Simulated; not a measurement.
# CaCrO3, a composed functional: a self-consistent calculation at fixed positions

Program: an electronic-structure code (development build), plane waves with its own PAW datasets. The cell is a known structure type with other elements put in, at an estimated volume. It was generated, and needn't be a real material.

## Input

Lengths are in Å, energies in eV and positions fractional. Keys for the starting density, mixing and convergence are left out.

```yaml
crystal:
  lattice:
    - [3.77528654, 0.0, 0.0]
    - [0.0, 3.77528654, 0.0]
    - [0.0, 0.0, 3.94994092]
  atoms:
    - { symbol: Ca, position: [0.0, 0.0, 0.0] }
    - { symbol: Cr, position: [0.5, 0.5, 0.5325] }
    - { symbol: O, position: [0.5, 0.5, 0.096] }
    - { symbol: O, position: [0.5, 0.0, 0.596] }
    - { symbol: O, position: [0.0, 0.5, 0.596] }
kpoints:
  mp_grid: { grid: [5, 5, 5], shift: [0.5, 0.5, 0.5] }
magnetization:
  spin_polarized: false
scf:
  occupations: { method: cold, width: 0.2913 }
  lower_state_search: "off"
hamiltonian:
  pseudopotentials: { kind: paw }
  xc: { exchange: { rpbe: 0.62, rpw86: 0.38 }, correlation: lyp }
basis:
  ecutwfc: 420
```

## Result

- Free energy: -6936.3531 eV per cell, -1387.2706 eV per atom (its zero depends on the PAW datasets)
- Energy extrapolated to zero smearing: -6936.3296 eV per cell
- Valence electrons: 42
- k-points at the start of the run: 18
- Spin: not polarised

Electrons near each atom are the smooth valence density's integral over a sphere (radii in Å: Ca 1.40, Cr 1.40, O 0.95). The spheres may overlap, only waves up to 11 Å⁻¹ are summed, and the values aren't ionic charges.

| Atom | Electrons |
|---|---|
| Ca 1 | 8.43 |
| Cr 2 | 14.91 |
| O 3 | 5.74 |
| O 4 | 5.75 |
| O 5 | 5.75 |

Long-wave Fourier components of the smooth valence density, as the integral over the cell of the density times exp(-iG·r), in electrons:

| h k l | d, Å | Re | Im |
|---|---|---|---|
| 0 0 1 | 3.950 | -7.94 | 5.15 |
| 0 1 0 | 3.775 | -8.91 | 0.00 |
| 1 0 0 | 3.775 | -8.91 | 0.00 |
| 0 1 1 | 2.729 | 10.2 | 0.70 |
| 0 1 -1 | 2.729 | 10.2 | -0.70 |
| 1 0 1 | 2.729 | 10.2 | 0.70 |
| 1 0 -1 | 2.729 | 10.2 | -0.70 |
| 1 1 0 | 2.670 | 9.38 | 0.00 |
| 1 -1 0 | 2.670 | 9.38 | 0.00 |
| 1 1 1 | 2.212 | 5.54 | -4.46 |
| 1 1 -1 | 2.212 | 5.54 | 4.46 |
| 1 -1 1 | 2.212 | 5.54 | -4.46 |
| 1 -1 -1 | 2.212 | 5.54 | 4.46 |
| 0 0 2 | 1.975 | 12.7 | -11.0 |

This state isn't known to be the ground state. Spin polarisation was switched off, and a magnetic state may lie much lower.
